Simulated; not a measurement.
# Ga4Na6, HSE06: a self-consistent calculation at fixed positions

Program: an electronic-structure code (development build), plane waves with its own PAW datasets. The cell is a known structure type with other elements put in, then strained and with its atoms displaced. It was generated, and needn't be a real material.

## Input

Lengths are in Å, energies in eV and positions fractional. Keys for the starting density, mixing and convergence are left out.

```yaml
crystal:
  lattice:
    - [1.139674, 5.11839, 4.768478]
    - [1.154914, -5.113408, 4.759446]
    - [5.344049, -0.012202, -4.781235]
  atoms:
    - { symbol: Ga, position: [0.470853, 0.039381, 0.145105] }
    - { symbol: Ga, position: [0.963249, 0.566295, 0.377469] }
    - { symbol: Ga, position: [0.547791, 0.970219, 0.88945] }
    - { symbol: Ga, position: [0.043894, 0.399889, 0.594454] }
    - { symbol: Na, position: [0.497893, 0.478234, 0.488718] }
    - { symbol: Na, position: [0.527868, 0.500054, 0.968457] }
    - { symbol: Na, position: [0.747353, 0.970583, 0.540134] }
    - { symbol: Na, position: [0.049913, 0.252544, 0.01027] }
    - { symbol: Na, position: [0.25457, 0.011075, 0.492272] }
    - { symbol: Na, position: [0.964853, 0.748706, 0.980925] }
kpoints:
  mp_grid: { grid: [2, 2, 2], shift: [0, 0, 0] }
magnetization:
  spin_polarized: false
scf:
  occupations: { method: cold, width: 0.0458 }
hamiltonian:
  pseudopotentials: { kind: paw }
  xc: hse06
basis:
  ecutwfc: 420
```

## Result

The hybrid ran on the mesh above. Its free energy and density were then corrected to a 3×3×3 mesh, by adding the change that a PBE run showed between the two meshes.

- Free energy: -24050.2732 eV per cell, -2405.0273 eV per atom (its zero depends on the PAW datasets)
- Valence electrons: 106
- k-points at the start of the run: 8
- Spin: not polarised

Electrons near each atom are the smooth valence density's integral over a sphere (radii in Å: Ga 1.40, Na 1.40). The spheres may overlap, only waves up to 11 Å⁻¹ are summed, and the values aren't ionic charges.

| Atom | Electrons |
|---|---|
| Ga 1 | 12.18 |
| Ga 2 | 11.93 |
| Ga 3 | 12.18 |
| Ga 4 | 11.92 |
| Na 5 | 8.19 |
| Na 6 | 8.17 |
| Na 7 | 8.22 |
| Na 8 | 8.21 |
| Na 9 | 8.23 |
| Na 10 | 8.18 |

Long-wave Fourier components of the smooth valence density, as its integral over the cell times exp(-iG·r), in electrons:

| h k l | d, Å | Re | Im |
|---|---|---|---|
| 0 1 0 | 6.599 | 2.57 | -3.09 |
| 1 0 0 | 6.595 | -0.85 | 1.43 |
| 0 0 1 | 6.315 | -1.94 | -0.29 |
| 1 0 -1 | 5.718 | -13.7 | 3.32 |
| 0 1 -1 | 5.702 | 13.8 | 1.29 |
| 1 -1 0 | 5.116 | -15.3 | 0.05 |
| 1 1 -1 | 4.767 | -1.05 | -2.85 |
| 1 1 0 | 4.315 | -33.8 | 0.08 |
| 1 -1 -1 | 3.982 | 16.6 | -6.32 |
| 1 -1 1 | 3.969 | -15.7 | 3.66 |
| 0 1 1 | 3.913 | 14.5 | 3.14 |
| 1 0 1 | 3.906 | -17.6 | 2.48 |
| 2 0 -1 | 3.491 | 11.7 | -1.12 |
| 0 2 -1 | 3.485 | -5.40 | -3.81 |

This state isn't known to be the ground state.
